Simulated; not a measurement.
# ZrK2B2O6, a composed functional: a self-consistent calculation at fixed positions

Program: an electronic-structure code (development build), plane waves with its own PAW datasets. The cell is strained, with displaced atoms. It was generated, and needn't be a real material.

## Input

Lengths are in Å, energies in eV and positions fractional. Keys for the starting density, mixing and convergence are left out.

```yaml
crystal:
  lattice:
    - [2.696127, 4.665648, 0.055965]
    - [-2.798252, 4.72461, -0.059325]
    - [0.161472, -3.132231, 6.022375]
  atoms:
    - { symbol: Zr, position: [0.998852, 0.014747, 0.002887] }
    - { symbol: K, position: [0.182319, 0.257096, 0.612151] }
    - { symbol: K, position: [0.791806, 0.787186, 0.372297] }
    - { symbol: B, position: [0.377577, 0.398913, 0.203196] }
    - { symbol: B, position: [0.522322, 0.610778, 0.774328] }
    - { symbol: O, position: [0.245026, 0.252784, 0.206248] }
    - { symbol: O, position: [0.677767, 0.279382, 0.201189] }
    - { symbol: O, position: [0.247118, 0.705887, 0.215058] }
    - { symbol: O, position: [0.278468, 0.775198, 0.815508] }
    - { symbol: O, position: [0.749689, 0.735331, 0.795141] }
    - { symbol: O, position: [0.748793, 0.308584, 0.778884] }
kpoints:
  mp_grid: { grid: [4, 4, 3], shift: [0.0, 0.0, 0.0] }
magnetization:
  spin_polarized: false
scf:
  occupations: { method: fermi_dirac }
  lower_state_search: "off"
hamiltonian:
  pseudopotentials: { kind: paw }
  xc: { exchange: { rpw86: 0.42, rpbe: 0.58 }, correlation: lda }
basis:
  ecutwfc: 420
```

## Result

- Free energy: -11193.9795 eV per cell, -1017.6345 eV per atom (its zero depends on the PAW datasets)
- Energy extrapolated to zero smearing: -11193.9795 eV per cell
- Valence electrons: 72
- k-points at the start of the run: 26
- Spin: not polarised

Electrons near each atom are the smooth valence density's integral over a sphere (radii in Å: Zr 1.40, K 1.40, B 1.15, O 0.95). The spheres may overlap, only waves up to 11 Å⁻¹ are summed, and the values aren't ionic charges.

| Atom | Electrons |
|---|---|
| Zr 1 | 10.20 |
| K 2 | 7.86 |
| K 3 | 7.85 |
| B 4 | 5.08 |
| B 5 | 4.80 |
| O 6 | 6.00 |
| O 7 | 5.87 |
| O 8 | 5.82 |
| O 9 | 6.11 |
| O 10 | 5.72 |
| O 11 | 5.77 |

Long-wave Fourier components of the smooth valence density, as the integral over the cell of the density times exp(-iG·r), in electrons:

| h k l | d, Å | Re | Im |
|---|---|---|---|
| 0 0 1 | 6.017 | 9.08 | -0.84 |
| 1 0 0 | 4.584 | 6.45 | -0.81 |
| 0 1 0 | 4.583 | 2.38 | -0.67 |
| 1 1 -1 | 4.543 | 6.12 | -1.57 |
| 0 1 -1 | 4.293 | 9.14 | 1.00 |
| 1 1 0 | 4.165 | 7.13 | -0.78 |
| 1 0 -1 | 4.105 | 7.48 | -1.82 |
| 1 0 1 | 3.314 | -2.07 | 0.08 |
| 1 1 -2 | 3.253 | -2.15 | -0.72 |
| 0 1 1 | 3.224 | 1.03 | 0.15 |
| 0 0 2 | 3.009 | -18.8 | 0.01 |
| 0 1 -2 | 2.934 | 28.0 | -3.11 |
| 1 1 1 | 2.862 | 24.5 | -0.57 |
| 1 0 -2 | 2.813 | 21.2 | -0.28 |

This state isn't known to be the ground state.
